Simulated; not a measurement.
# Rh3BGd, PBE: a self-consistent calculation at fixed positions

Program: an electronic-structure code (development build), plane waves with its own PAW datasets. The cell matches entry 1511167 of the Crystallography Open Database, at 0.986 times its volume per atom.

## Input

Lengths are in Å, energies in eV and positions fractional. Keys for the starting density, mixing and convergence are left out.

```yaml
crystal:
  lattice:
    - [4.162983, 0.0, 0.0]
    - [0.0, 4.162983, 0.0]
    - [0.0, 0.0, 4.162983]
  atoms:
    - { symbol: Rh, position: [0.0, 0.5, 0.5] }
    - { symbol: Rh, position: [0.5, 0.0, 0.5] }
    - { symbol: Rh, position: [0.5, 0.5, 0.0] }
    - { symbol: B, position: [0.5, 0.5, 0.5] }
    - { symbol: Gd, position: [0.0, 0.0, 0.0] }
kpoints:
  mp_grid: { grid: [4, 4, 4], shift: [0.5, 0.5, 0.5] }
magnetization:
  spin_polarized: false
scf:
  occupations: { method: fermi_dirac }
  lower_state_search: "off"
hamiltonian:
  pseudopotentials: { kind: paw }
  xc: pbe
basis:
  ecutwfc: 420
```

## Result

- Free energy: -28693.0273 eV per cell, -5738.6055 eV per atom (its zero depends on the PAW datasets)
- Energy extrapolated to zero smearing: -28692.5464 eV per cell
- Valence electrons: 72
- k-points at the start of the run: 4
- Spin: not polarised

Electrons near each atom are the smooth valence density's integral over a sphere (radii in Å: Rh 1.40, B 1.15, Gd 1.40). The spheres may overlap, only waves up to 11 Å⁻¹ are summed, and the values aren't ionic charges.

| Atom | Electrons |
|---|---|
| Rh 1 | 16.51 |
| Rh 2 | 16.51 |
| Rh 3 | 16.51 |
| B 4 | 3.49 |
| Gd 5 | 16.00 |

Long-wave Fourier components of the smooth valence density, as its integral over the cell times exp(-iG·r), in electrons:

| h k l | d, Å | Re | Im |
|---|---|---|---|
| 0 0 1 | 4.163 | -1.99 | 0.00 |
| 0 1 0 | 4.163 | -1.99 | 0.00 |
| 1 0 0 | 4.163 | -1.99 | 0.00 |
| 0 1 1 | 2.944 | 1.09 | 0.00 |
| 0 1 -1 | 2.944 | 1.09 | 0.00 |
| 1 0 1 | 2.944 | 1.09 | 0.00 |
| 1 0 -1 | 2.944 | 1.09 | 0.00 |
| 1 1 0 | 2.944 | 1.09 | 0.00 |
| 1 -1 0 | 2.944 | 1.09 | 0.00 |
| 1 1 1 | 2.404 | 33.1 | 0.00 |
| 1 1 -1 | 2.404 | 33.1 | 0.00 |
| 1 -1 1 | 2.404 | 33.1 | 0.00 |
| 1 -1 -1 | 2.404 | 33.1 | 0.00 |
| 0 0 2 | 2.082 | 28.7 | 0.00 |

This state isn't known to be the ground state.
